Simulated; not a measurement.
# Cu8S4O20, a composed functional: a self-consistent calculation at fixed positions

Program: an electronic-structure code (development build), plane waves with its own PAW datasets. The cell is a slab in vacuum. It was generated, and needn't be a real material.

## Input

Lengths are in Å, energies in eV and positions fractional. Keys for the starting density, mixing and convergence are left out.

```yaml
crystal:
  lattice:
    - [5.565082, 0.0, 0.0]
    - [2.098789, -5.174422, 0.0]
    - [0.0, 0.0, 21.014267]
  atoms:
    - { symbol: Cu, position: [0.056898, 0.541865, 0.03907] }
    - { symbol: Cu, position: [0.496482, 0.979566, 0.34289] }
    - { symbol: Cu, position: [0.559377, 0.045643, 0.035109] }
    - { symbol: Cu, position: [0.993755, 0.485295, 0.337183] }
    - { symbol: Cu, position: [0.452617, 0.445038, 0.273259] }
    - { symbol: Cu, position: [0.895778, 0.892333, 0.576015] }
    - { symbol: Cu, position: [0.080546, 0.070288, 0.102273] }
    - { symbol: Cu, position: [0.500618, 0.512959, 0.40355] }
    - { symbol: S, position: [0.957991, 0.945181, 0.244549] }
    - { symbol: S, position: [0.398642, 0.37903, 0.549079] }
    - { symbol: S, position: [0.59393, 0.585024, 0.13293] }
    - { symbol: S, position: [0.030978, 0.009852, 0.436501] }
    - { symbol: O, position: [0.095522, 0.082389, 0.271186] }
    - { symbol: O, position: [0.552849, 0.524569, 0.577366] }
    - { symbol: O, position: [0.444563, 0.441572, 0.105041] }
    - { symbol: O, position: [0.88988, 0.870546, 0.404821] }
    - { symbol: O, position: [0.583491, 0.564536, 0.202178] }
    - { symbol: O, position: [0.025437, 0.014919, 0.502645] }
    - { symbol: O, position: [0.962934, 0.94427, 0.176601] }
    - { symbol: O, position: [0.392113, 0.394171, 0.476431] }
    - { symbol: O, position: [0.194339, 0.190208, 0.029789] }
    - { symbol: O, position: [0.645978, 0.632087, 0.334185] }
    - { symbol: O, position: [0.916097, 0.903389, 0.041552] }
    - { symbol: O, position: [0.34524, 0.353739, 0.343489] }
    - { symbol: O, position: [0.677894, 0.059764, 0.262666] }
    - { symbol: O, position: [0.12126, 0.486593, 0.568397] }
    - { symbol: O, position: [0.483731, 0.868002, 0.112098] }
    - { symbol: O, position: [0.934154, 0.283565, 0.413794] }
    - { symbol: O, position: [0.868602, 0.47447, 0.116279] }
    - { symbol: O, position: [0.308649, 0.899996, 0.411911] }
    - { symbol: O, position: [0.057905, 0.674836, 0.261485] }
    - { symbol: O, position: [0.473887, 0.108097, 0.559727] }
kpoints:
  mp_grid: { grid: [4, 4, 1], shift: [0.0, 0.0, 0.0] }
magnetization:
  spin_polarized: false
scf:
  occupations: { method: fermi_dirac }
  lower_state_search: "off"
hamiltonian:
  pseudopotentials: { kind: paw }
  xc:
    exchange: { pbe: { weight: 1.0, kappa: 0.699, mu: 0.2614 } }
    correlation: { pbe: { weight: 1.0, beta: 0.0899 } }
basis:
  ecutwfc: 420
```

## Result

- Free energy: -68063.1725 eV per cell, -2126.9741 eV per atom (its zero depends on the PAW datasets)
- Energy extrapolated to zero smearing: -68062.8446 eV per cell
- Valence electrons: 296
- k-points at the start of the run: 10
- Spin: not polarised

Electrons near each atom are the smooth valence density's integral over a sphere (radii in Å: Cu 1.40, S 1.32, O 0.95). The spheres may overlap, only waves up to 11 Å⁻¹ are summed, and the values aren't ionic charges.

| Atom | Electrons |
|---|---|
| Cu 1 | 18.91 |
| Cu 2 | 19.10 |
| Cu 3 | 18.86 |
| Cu 4 | 19.28 |
| Cu 5 | 19.31 |
| Cu 6 | 18.14 |
| Cu 7 | 18.96 |
| Cu 8 | 19.17 |
| S 9 | 11.05 |
| S 10 | 10.01 |
| S 11 | 10.13 |
| S 12 | 10.46 |
| O 13 | 6.07 |
| O 14 | 5.82 |
| O 15 | 5.91 |
| O 16 | 5.95 |
| O 17 | 6.00 |
| O 18 | 6.07 |
| O 19 | 6.05 |
| O 20 | 5.91 |
| O 21 | 5.65 |
| O 22 | 5.74 |
| O 23 | 5.61 |
| O 24 | 5.80 |
| O 25 | 5.95 |
| O 26 | 5.88 |
| O 27 | 5.90 |
| O 28 | 5.93 |
| O 29 | 5.99 |
| O 30 | 5.94 |
| O 31 | 6.04 |
| O 32 | 5.96 |

Long-wave Fourier components of the smooth valence density, as its integral over the cell times exp(-iG·r), in electrons:

| h k l | d, Å | Re | Im |
|---|---|---|---|
| 0 0 1 | 21.014 | -31.8 | -139 |
| 0 0 2 | 10.507 | 37.6 | -11.0 |
| 0 0 3 | 7.005 | 49.4 | -31.1 |
| 0 0 4 | 5.254 | -21.0 | -94.4 |
| 0 1 0 | 5.174 | -1.39 | -2.45 |
| 1 0 0 | 5.157 | -0.63 | -5.90 |
| 0 1 1 | 5.024 | 13.0 | 8.75 |
| 0 1 -1 | 5.024 | 20.4 | -20.3 |
| 1 0 1 | 5.008 | 11.8 | 9.58 |
| 1 0 -1 | 5.008 | 23.0 | -16.2 |
| 0 1 2 | 4.642 | 25.1 | -33.2 |
| 0 1 -2 | 4.642 | 17.8 | 22.5 |
| 1 0 2 | 4.630 | 22.7 | -37.7 |
| 1 0 -2 | 4.630 | 11.7 | 23.8 |

This state isn't known to be the ground state.
